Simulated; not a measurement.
# CdPtC6N6, r2SCAN: a self-consistent calculation at fixed positions

Program: an electronic-structure code (development build), plane waves with its own PAW datasets. The cell is strained, with displaced atoms. It was generated, and needn't be a real material.

## Input

Lengths are in Å, energies in eV and positions fractional. Keys for the starting density, mixing and convergence are left out.

```yaml
crystal:
  lattice:
    - [-0.01207493, 5.53500504, 5.40923654]
    - [5.66993171, -0.04942212, 5.44658373]
    - [5.78659992, 5.68902044, -0.16609033]
  atoms:
    - { symbol: Cd, position: [0.49794626, 0.50454525, 0.49206204] }
    - { symbol: Pt, position: [0.00543624, 0.99632485, 0.00054181] }
    - { symbol: C, position: [0.18795792, 0.19066677, 0.80431325] }
    - { symbol: C, position: [0.8313768, 0.81539116, 0.17909181] }
    - { symbol: C, position: [0.81433151, 0.20752343, 0.18762516] }
    - { symbol: C, position: [0.17864739, 0.81097364, 0.8270795] }
    - { symbol: C, position: [0.18065143, 0.8241961, 0.17730222] }
    - { symbol: C, position: [0.81380298, 0.17509105, 0.81777515] }
    - { symbol: "N", position: [0.28718325, 0.28340927, 0.7055196] }
    - { symbol: "N", position: [0.71349662, 0.69957743, 0.28609547] }
    - { symbol: "N", position: [0.71543803, 0.26587471, 0.2874979] }
    - { symbol: "N", position: [0.2889182, 0.70710415, 0.72126851] }
    - { symbol: "N", position: [0.28807816, 0.69793337, 0.30368541] }
    - { symbol: "N", position: [0.72106183, 0.28182399, 0.70446272] }
kpoints:
  mp_grid: { grid: [3, 3, 3], shift: [0.0, 0.5, 0.5] }
magnetization:
  spin_polarized: false
scf:
  occupations: { method: fermi_dirac }
  lower_state_search: "off"
hamiltonian:
  pseudopotentials: { kind: paw }
  xc: r2scan
basis:
  ecutwfc: 500
```

## Result

- Free energy: -24611.2629 eV per cell, -1757.9473 eV per atom (its zero depends on the PAW datasets)
- Energy extrapolated to zero smearing: -24611.2629 eV per cell
- Valence electrons: 92
- k-points at the start of the run: 14
- Spin: not polarised

Electrons near each atom are the smooth valence density's integral over a sphere (radii in Å: Cd 1.40, Pt 1.40, C 1.06, N 1.02). The spheres may overlap, only waves up to 11 Å⁻¹ are summed, and the values aren't ionic charges.

| Atom | Electrons |
|---|---|
| Cd 1 | 18.51 |
| Pt 2 | 17.52 |
| C 3 | 5.05 |
| C 4 | 4.23 |
| C 5 | 5.50 |
| C 6 | 4.44 |
| C 7 | 4.08 |
| C 8 | 4.56 |
| N 9 | 5.58 |
| N 10 | 5.02 |
| N 11 | 5.92 |
| N 12 | 5.17 |
| N 13 | 4.94 |
| N 14 | 5.27 |

Long-wave Fourier components of the smooth valence density, as its integral over the cell times exp(-iG·r), in electrons:

| h k l | d, Å | Re | Im |
|---|---|---|---|
| 0 0 1 | 6.664 | -0.65 | -0.83 |
| 0 1 0 | 6.485 | -0.68 | 0.16 |
| 1 0 0 | 6.424 | 0.32 | -0.70 |
| 1 1 1 | 6.403 | -0.30 | -1.34 |
| 0 1 1 | 5.732 | 50.9 | 2.10 |
| 1 0 1 | 5.633 | 51.7 | 0.44 |
| 1 1 0 | 5.507 | 51.1 | 0.35 |
| 1 1 2 | 4.054 | 20.3 | 2.38 |
| 1 0 -1 | 4.017 | 20.5 | -0.73 |
| 0 1 -1 | 4.011 | 21.3 | -0.50 |
| 1 -1 0 | 3.983 | 20.1 | 0.24 |
| 1 2 1 | 3.928 | 19.4 | -0.14 |
| 2 1 1 | 3.869 | 20.4 | -0.29 |
| 0 1 2 | 3.490 | -3.37 | 0.23 |

This state isn't known to be the ground state.
